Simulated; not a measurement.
# K4OBr2Cl, r2SCAN: a self-consistent calculation at fixed positions

Program: an electronic-structure code (development build), plane waves with its own PAW datasets. The cell is a crystal's, with a point defect. It was generated, and needn't be a real material.

## Input

Lengths are in Å, energies in eV and positions fractional. Keys for the starting density, mixing and convergence are left out.

```yaml
crystal:
  lattice:
    - [-0.007894, 5.426101, -0.009026]
    - [5.415276, -0.007894, 0.165455]
    - [2.437949, 2.7236, -8.350023]
  atoms:
    - { symbol: K, position: [0.465766, 0.981025, 0.027005] }
    - { symbol: K, position: [0.982219, 0.517147, 0.011659] }
    - { symbol: K, position: [0.192907, 0.132774, 0.677362] }
    - { symbol: K, position: [0.84856, 0.874645, 0.324162] }
    - { symbol: O, position: [0.98326, 0.998382, 0.006332] }
    - { symbol: Br, position: [0.344763, 0.321047, 0.30265] }
    - { symbol: Br, position: [0.638367, 0.611667, 0.715621] }
    - { symbol: Cl, position: [0.237627, 0.710156, 0.543169] }
kpoints:
  mp_grid: { grid: [4, 4, 2], shift: [0.5, 0.5, 0.0] }
magnetization:
  spin_polarized: false
scf:
  occupations: { method: fermi_dirac }
  lower_state_search: "off"
hamiltonian:
  pseudopotentials: { kind: paw }
  xc: r2scan
basis:
  ecutwfc: 500
```

## Result

- Free energy: -13416.6234 eV per cell, -1677.0779 eV per atom (its zero depends on the PAW datasets)
- Energy extrapolated to zero smearing: -13416.4998 eV per cell
- Valence electrons: 63
- k-points at the start of the run: 16
- Spin: not polarised

Electrons near each atom are the smooth valence density's integral over a sphere (radii in Å: K 1.40, O 0.95, Br 1.40, Cl 1.28). The spheres may overlap, only waves up to 11 Å⁻¹ are summed, and the values aren't ionic charges.

| Atom | Electrons |
|---|---|
| K 1 | 7.83 |
| K 2 | 7.84 |
| K 3 | 7.86 |
| K 4 | 7.82 |
| O 5 | 5.48 |
| Br 6 | 6.09 |
| Br 7 | 6.02 |
| Cl 8 | 6.20 |

Long-wave Fourier components of the smooth valence density, as its integral over the cell times exp(-iG·r), in electrons:

| h k l | d, Å | Re | Im |
|---|---|---|---|
| 0 0 1 | 8.416 | 5.08 | -0.21 |
| 0 1 0 | 5.244 | 7.66 | 5.58 |
| 1 0 1 | 5.169 | 8.49 | 5.01 |
| 1 0 0 | 5.160 | 6.39 | -7.13 |
| 0 1 1 | 5.058 | 4.25 | -6.06 |
| 0 0 2 | 4.208 | 6.65 | -5.14 |
| 0 1 -1 | 4.020 | 3.53 | 0.37 |
| 1 0 2 | 3.907 | -0.84 | -2.38 |
| 1 0 -1 | 3.894 | -0.31 | 6.48 |
| 1 -1 0 | 3.836 | 8.62 | -3.17 |
| 1 1 1 | 3.825 | 8.63 | -0.60 |
| 0 1 2 | 3.778 | 2.26 | 5.45 |
| 1 -1 1 | 3.553 | -6.50 | -1.35 |
| 1 1 0 | 3.538 | -7.52 | 0.13 |

This state isn't known to be the ground state.
